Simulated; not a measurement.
# NPu, PBE: a self-consistent calculation at fixed positions

Program: an electronic-structure code (development build), plane waves with its own PAW datasets. The cell matches entry 1537834 of the Crystallography Open Database, at 1.028 times its volume per atom.

## Input

Lengths are in Å, energies in eV and positions fractional. Keys for the starting density, mixing and convergence are left out.

```yaml
crystal:
  lattice:
    - [0.0, 2.482108, 2.482108]
    - [2.482108, 0.0, 2.482108]
    - [2.482108, 2.482108, 0.0]
  atoms:
    - { symbol: "N", position: [0.5, 0.5, 0.5] }
    - { symbol: Pu, position: [0.0, 0.0, 0.0] }
kpoints:
  mp_grid: { grid: [6, 6, 6], shift: [0.0, 0.0, 0.0] }
magnetization:
  spin_polarized: false
scf:
  occupations: { method: fermi_dirac }
  lower_state_search: "off"
hamiltonian:
  pseudopotentials: { kind: paw }
  xc: pbe
basis:
  ecutwfc: 420
```

## Result

- Free energy: -15456.8017 eV per cell, -7728.4008 eV per atom (its zero depends on the PAW datasets)
- Energy extrapolated to zero smearing: -15456.6351 eV per cell
- Valence electrons: 21
- k-points at the start of the run: 16
- Spin: not polarised

Electrons near each atom are the smooth valence density's integral over a sphere (radii in Å: N 1.02, Pu 1.40). The spheres may overlap, only waves up to 11 Å⁻¹ are summed, and the values aren't ionic charges.

| Atom | Electrons |
|---|---|
| N 1 | 4.80 |
| Pu 2 | 13.29 |

Long-wave Fourier components of the smooth valence density, as the integral over the cell of the density times exp(-iG·r), in electrons:

| h k l | d, Å | Re | Im |
|---|---|---|---|
| 0 0 1 | 2.866 | 3.61 | 0.00 |
| 0 1 0 | 2.866 | 3.61 | 0.00 |
| 1 0 0 | 2.866 | 3.61 | 0.00 |
| 1 1 1 | 2.866 | 3.61 | 0.00 |
| 0 1 1 | 2.482 | 8.27 | 0.00 |
| 1 0 1 | 2.482 | 8.27 | 0.00 |
| 1 1 0 | 2.482 | 8.27 | 0.00 |
| 0 1 -1 | 1.755 | 3.79 | 0.00 |
| 1 0 -1 | 1.755 | 3.79 | 0.00 |
| 1 1 2 | 1.755 | 3.79 | 0.00 |
| 1 2 1 | 1.755 | 3.79 | 0.00 |
| 1 -1 0 | 1.755 | 3.79 | 0.00 |
| 2 1 1 | 1.755 | 3.79 | 0.00 |
| 0 1 2 | 1.497 | 0.09 | 0.00 |

This state isn't known to be the ground state.
